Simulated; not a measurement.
# TeCu2Se4Cd, PBE: a self-consistent calculation at fixed positions

Program: an electronic-structure code (development build), plane waves with its own PAW datasets. The cell is a known structure type with other elements put in, at an estimated volume. It was generated, and needn't be a real material.

## Input

Lengths are in Å, energies in eV and positions fractional. Keys for the starting density, mixing and convergence are left out.

```yaml
crystal:
  lattice:
    - [0.0, 5.853069, 0.0]
    - [5.853069, 0.0, 0.0]
    - [2.926534, 2.926534, -5.627477]
  atoms:
    - { symbol: Te, position: [0.5, 0.5, 0.0] }
    - { symbol: Cu, position: [0.25, 0.75, 0.5], spin: 1.0 }
    - { symbol: Cu, position: [0.75, 0.25, 0.5], spin: 1.0 }
    - { symbol: Se, position: [0.4042, 0.4042, 0.7326] }
    - { symbol: Se, position: [0.5958, 0.1368, 0.2674] }
    - { symbol: Se, position: [0.8632, 0.8632, 0.7326] }
    - { symbol: Se, position: [0.1368, 0.5958, 0.2674] }
    - { symbol: Cd, position: [0.0, 0.0, 0.0] }
kpoints:
  mp_grid: { grid: [4, 4, 3], shift: [0.5, 0.5, 0.5] }
magnetization:
  spin_polarized: true
scf:
  occupations: { method: fermi_dirac, width: 0.0136 }
hamiltonian:
  pseudopotentials: { kind: paw }
  xc: pbe
basis:
  ecutwfc: 420
```

## Result

- Free energy: -50359.9928 eV per cell, -6294.9991 eV per atom (its zero depends on the PAW datasets)
- Energy extrapolated to zero smearing: -50359.9928 eV per cell
- Valence electrons: 138
- k-points at the start of the run: 16
- Spin: collinear, with every site's spin moment under 0.01 μB

Electrons near each atom are the smooth valence density's integral over a sphere (radii in Å: Te 1.40, Cu 1.40, Se 1.40, Cd 1.40). The spheres may overlap, only waves up to 11 Å⁻¹ are summed, and the values aren't ionic charges.

| Atom | Electrons |
|---|---|
| Te 1 | 14.38 |
| Cu 2 | 18.51 |
| Cu 3 | 18.51 |
| Se 4 | 15.20 |
| Se 5 | 15.20 |
| Se 6 | 15.20 |
| Se 7 | 15.20 |
| Cd 8 | 18.70 |

Long-wave Fourier components of the smooth valence density, as its integral over the cell times exp(-iG·r), in electrons:

| h k l | d, Å | Re | Im |
|---|---|---|---|
| 0 0 1 | 5.628 | -10.3 | 0.00 |
| 0 1 0 | 5.193 | -0.45 | 0.00 |
| 0 1 1 | 5.193 | -0.45 | 0.00 |
| 1 0 0 | 5.193 | -0.45 | 0.00 |
| 1 0 1 | 5.193 | -0.45 | 0.00 |
| 1 -1 0 | 4.139 | -4.39 | 0.00 |
| 1 1 1 | 4.139 | -4.39 | 0.00 |
| 1 1 2 | 3.334 | 54.8 | -45.4 |
| 1 -1 1 | 3.334 | 54.8 | 45.4 |
| 1 -1 -1 | 3.334 | 54.8 | -45.4 |
| 1 1 0 | 3.334 | 54.8 | 45.4 |
| 0 1 2 | 3.159 | 8.91 | 0.00 |
| 1 0 2 | 3.159 | 8.91 | 0.00 |
| 0 1 -1 | 3.159 | 8.91 | 0.00 |

This state isn't known to be the ground state.
